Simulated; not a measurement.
# Pr3Ga3I3, PBE: a self-consistent calculation at fixed positions

Program: an electronic-structure code (development build), plane waves with its own PAW datasets. The cell is a known structure type with other elements put in, then strained and with its atoms displaced. It was generated, and needn't be a real material.

## Input

Lengths are in Å, energies in eV and positions fractional. Keys for the starting density, mixing and convergence are left out.

```yaml
crystal:
  lattice:
    - [4.410953, 7.484387, -0.076334]
    - [-4.213522, 7.370401, -0.146838]
    - [0.042713, -0.07806, 4.94699]
  atoms:
    - { symbol: Pr, position: [0.422565, 0.557874, 0.946758] }
    - { symbol: Pr, position: [0.59354, 0.986388, 0.974719] }
    - { symbol: Pr, position: [0.965579, 0.461065, 0.02567] }
    - { symbol: Ga, position: [0.995254, 0.018021, 0.027259] }
    - { symbol: Ga, position: [0.323398, 0.359237, 0.471503] }
    - { symbol: Ga, position: [0.665401, 0.689983, 0.509508] }
    - { symbol: I, position: [0.742845, 0.206452, 0.495804] }
    - { symbol: I, position: [0.22346, 0.965729, 0.4854] }
    - { symbol: I, position: [0.022933, 0.733198, 0.485693] }
kpoints:
  mp_grid: { grid: [3, 3, 4], shift: [0.5, 0.0, 0.0] }
magnetization:
  spin_polarized: false
scf:
  occupations: { method: fermi_dirac }
  lower_state_search: "off"
hamiltonian:
  pseudopotentials: { kind: paw }
  xc: pbe
basis:
  ecutwfc: 420
```

## Result

- Free energy: -54690.4872 eV per cell, -6076.7208 eV per atom (its zero depends on the PAW datasets)
- Energy extrapolated to zero smearing: -54689.5508 eV per cell
- Valence electrons: 129
- k-points at the start of the run: 19
- Spin: not polarised

Electrons near each atom are the smooth valence density's integral over a sphere (radii in Å: Pr 1.40, Ga 1.40, I 1.40). The spheres may overlap, only waves up to 11 Å⁻¹ are summed, and the values aren't ionic charges.

| Atom | Electrons |
|---|---|
| Pr 1 | 10.32 |
| Pr 2 | 10.31 |
| Pr 3 | 10.32 |
| Ga 4 | 11.74 |
| Ga 5 | 11.76 |
| Ga 6 | 11.77 |
| I 7 | 15.06 |
| I 8 | 15.04 |
| I 9 | 15.05 |

Long-wave Fourier components of the smooth valence density, as its integral over the cell times exp(-iG·r), in electrons:

| h k l | d, Å | Re | Im |
|---|---|---|---|
| 1 0 0 | 7.544 | 9.48 | 1.30 |
| 1 1 0 | 7.423 | 11.9 | 8.15 |
| 0 1 0 | 7.370 | 7.42 | 6.50 |
| 0 0 1 | 4.945 | -25.8 | -3.09 |
| 2 1 0 | 4.343 | 9.50 | -1.61 |
| 1 -1 0 | 4.311 | 6.24 | -5.35 |
| 1 2 0 | 4.243 | 23.5 | -19.6 |
| 1 1 -1 | 4.176 | -3.40 | -6.13 |
| 0 1 -1 | 4.165 | 1.95 | -2.67 |
| 1 0 -1 | 4.137 | 3.19 | 11.9 |
| 1 0 1 | 4.134 | -1.47 | -2.54 |
| 1 1 1 | 4.057 | -1.82 | -5.10 |
| 0 1 1 | 4.050 | -2.92 | -6.30 |
| 2 0 0 | 3.772 | 0.63 | -6.22 |

This state isn't known to be the ground state.
